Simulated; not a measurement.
# Pb2Bi2Cl2O4, a composed functional: a self-consistent calculation at fixed positions

Program: an electronic-structure code (development build), plane waves with its own PAW datasets. The cell is disordered. It was generated, and needn't be a real material.

## Input

Lengths are in Å, energies in eV and positions fractional. Keys for the starting density, mixing and convergence are left out.

```yaml
crystal:
  lattice:
    - [5.447015, -0.389918, -0.414347]
    - [-0.141097, 6.199153, -0.994266]
    - [-0.277475, 0.865077, 6.106834]
  atoms:
    - { symbol: Pb, position: [0.370389, 0.998604, 0.187572] }
    - { symbol: Pb, position: [0.704675, 0.469186, 0.592128] }
    - { symbol: Bi, position: [0.824307, 0.871049, 0.938475] }
    - { symbol: Bi, position: [0.912618, 0.027896, 0.455077] }
    - { symbol: Cl, position: [0.372333, 0.138248, 0.745943] }
    - { symbol: Cl, position: [0.021046, 0.341942, 0.987409] }
    - { symbol: O, position: [0.206039, 0.573663, 0.284738] }
    - { symbol: O, position: [0.144245, 0.702048, 0.646328] }
    - { symbol: O, position: [0.571795, 0.611317, 0.190375] }
    - { symbol: O, position: [0.491259, 0.832705, 0.575152] }
kpoints:
  mp_grid: { grid: [4, 3, 3], shift: [0.0, 0.0, 0.0] }
magnetization:
  spin_polarized: false
scf:
  occupations: { method: tetrahedron }
  lower_state_search: "off"
hamiltonian:
  pseudopotentials: { kind: paw }
  xc: { exchange: b88, correlation: lyp }
basis:
  ecutwfc: 420
```

## Result

- Free energy: -53154.0671 eV per cell, -5315.4067 eV per atom (its zero depends on the PAW datasets)
- Valence electrons: 96
- k-points at the start of the run: 19
- Spin: not polarised

Electrons near each atom are the smooth valence density's integral over a sphere (radii in Å: Pb 1.40, Bi 1.40, Cl 1.28, O 0.95). The spheres may overlap, only waves up to 11 Å⁻¹ are summed, and the values aren't ionic charges.

| Atom | Electrons |
|---|---|
| Pb 1 | 11.89 |
| Pb 2 | 11.81 |
| Bi 3 | 12.63 |
| Bi 4 | 12.69 |
| Cl 5 | 6.21 |
| Cl 6 | 6.11 |
| O 7 | 5.22 |
| O 8 | 5.30 |
| O 9 | 5.32 |
| O 10 | 5.37 |

Long-wave Fourier components of the smooth valence density, as its integral over the cell times exp(-iG·r), in electrons:

| h k l | d, Å | Re | Im |
|---|---|---|---|
| 0 1 0 | 6.257 | 13.4 | 11.6 |
| 0 0 1 | 6.120 | -7.47 | -0.45 |
| 1 0 0 | 5.412 | 0.80 | 6.90 |
| 0 1 -1 | 4.438 | 2.68 | 3.47 |
| 1 0 -1 | 4.347 | 10.7 | -7.35 |
| 0 1 1 | 4.315 | 5.29 | -3.45 |
| 1 -1 0 | 4.274 | 4.16 | 0.34 |
| 1 1 0 | 3.934 | -0.20 | -5.39 |
| 1 0 1 | 3.813 | -7.65 | 1.18 |
| 1 -1 -1 | 3.652 | -3.49 | 0.90 |
| 1 1 -1 | 3.494 | -13.4 | 6.16 |
| 1 -1 1 | 3.373 | 11.6 | 3.65 |
| 1 1 1 | 3.151 | -20.8 | 2.17 |
| 0 2 0 | 3.128 | 17.6 | 1.46 |

This state isn't known to be the ground state.
